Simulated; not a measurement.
# Bi2O4Br2Sr2, PBE: a self-consistent calculation at fixed positions

Program: an electronic-structure code (development build), plane waves with its own PAW datasets. The cell is strained, with displaced atoms. It was generated, and needn't be a real material.

## Input

Lengths are in Å, energies in eV and positions fractional. Keys for the starting density, mixing and convergence are left out.

```yaml
crystal:
  lattice:
    - [5.837515, 0.008736, -0.014363]
    - [2.909045, -6.425546, -0.000869]
    - [0.01406, 0.005558, -5.698739]
  atoms:
    - { symbol: Bi, position: [0.130416, 0.811774, 0.73361] }
    - { symbol: Bi, position: [0.922698, 0.146196, 0.252409] }
    - { symbol: O, position: [0.224703, 0.009131, 0.075068] }
    - { symbol: O, position: [0.821522, 0.983979, 0.494964] }
    - { symbol: O, position: [0.798437, 0.986737, 0.00644] }
    - { symbol: O, position: [0.246471, 0.011821, 0.492548] }
    - { symbol: Br, position: [0.701699, 0.515483, 0.731384] }
    - { symbol: Br, position: [0.258985, 0.507289, 0.204599] }
    - { symbol: Sr, position: [0.413215, 0.174323, 0.770432] }
    - { symbol: Sr, position: [0.593591, 0.792907, 0.263894] }
kpoints:
  mp_grid: { grid: [4, 3, 3], shift: [0.5, 0.0, 0.0] }
magnetization:
  spin_polarized: false
scf:
  occupations: { method: fermi_dirac }
  lower_state_search: "off"
hamiltonian:
  pseudopotentials: { kind: paw }
  xc: pbe
basis:
  ecutwfc: 420
```

## Result

- Free energy: -39725.0192 eV per cell, -3972.5019 eV per atom (its zero depends on the PAW datasets)
- Energy extrapolated to zero smearing: -39725.0192 eV per cell
- Valence electrons: 88
- k-points at the start of the run: 18
- Spin: not polarised

Electrons near each atom are the smooth valence density's integral over a sphere (radii in Å: Bi 1.40, O 0.95, Br 1.40, Sr 1.40). The spheres may overlap, only waves up to 11 Å⁻¹ are summed, and the values aren't ionic charges.

| Atom | Electrons |
|---|---|
| Bi 1 | 12.66 |
| Bi 2 | 13.30 |
| O 3 | 5.78 |
| O 4 | 5.73 |
| O 5 | 5.67 |
| O 6 | 5.70 |
| Br 7 | 6.10 |
| Br 8 | 6.09 |
| Sr 9 | 8.06 |
| Sr 10 | 8.12 |

Long-wave Fourier components of the smooth valence density, as the integral over the cell of the density times exp(-iG·r), in electrons:

| h k l | d, Å | Re | Im |
|---|---|---|---|
| 0 1 0 | 6.430 | 29.5 | 3.34 |
| 0 0 1 | 5.699 | -0.75 | -3.32 |
| 1 0 0 | 5.322 | 9.07 | -3.69 |
| 1 1 0 | 5.309 | 14.8 | -2.11 |
| 0 1 -1 | 4.269 | 4.84 | 2.21 |
| 0 1 1 | 4.261 | -7.99 | -6.39 |
| 1 0 1 | 3.900 | 6.90 | -4.52 |
| 1 1 1 | 3.892 | -9.96 | 2.75 |
| 1 0 -1 | 3.879 | -8.93 | 2.86 |
| 1 1 -1 | 3.878 | 7.56 | 3.15 |
| 1 -1 0 | 3.460 | 6.99 | -0.19 |
| 1 2 0 | 3.450 | 5.13 | 0.52 |
| 0 2 0 | 3.215 | 9.53 | -4.20 |
| 1 -1 1 | 2.963 | 26.8 | -3.48 |

This state isn't known to be the ground state.
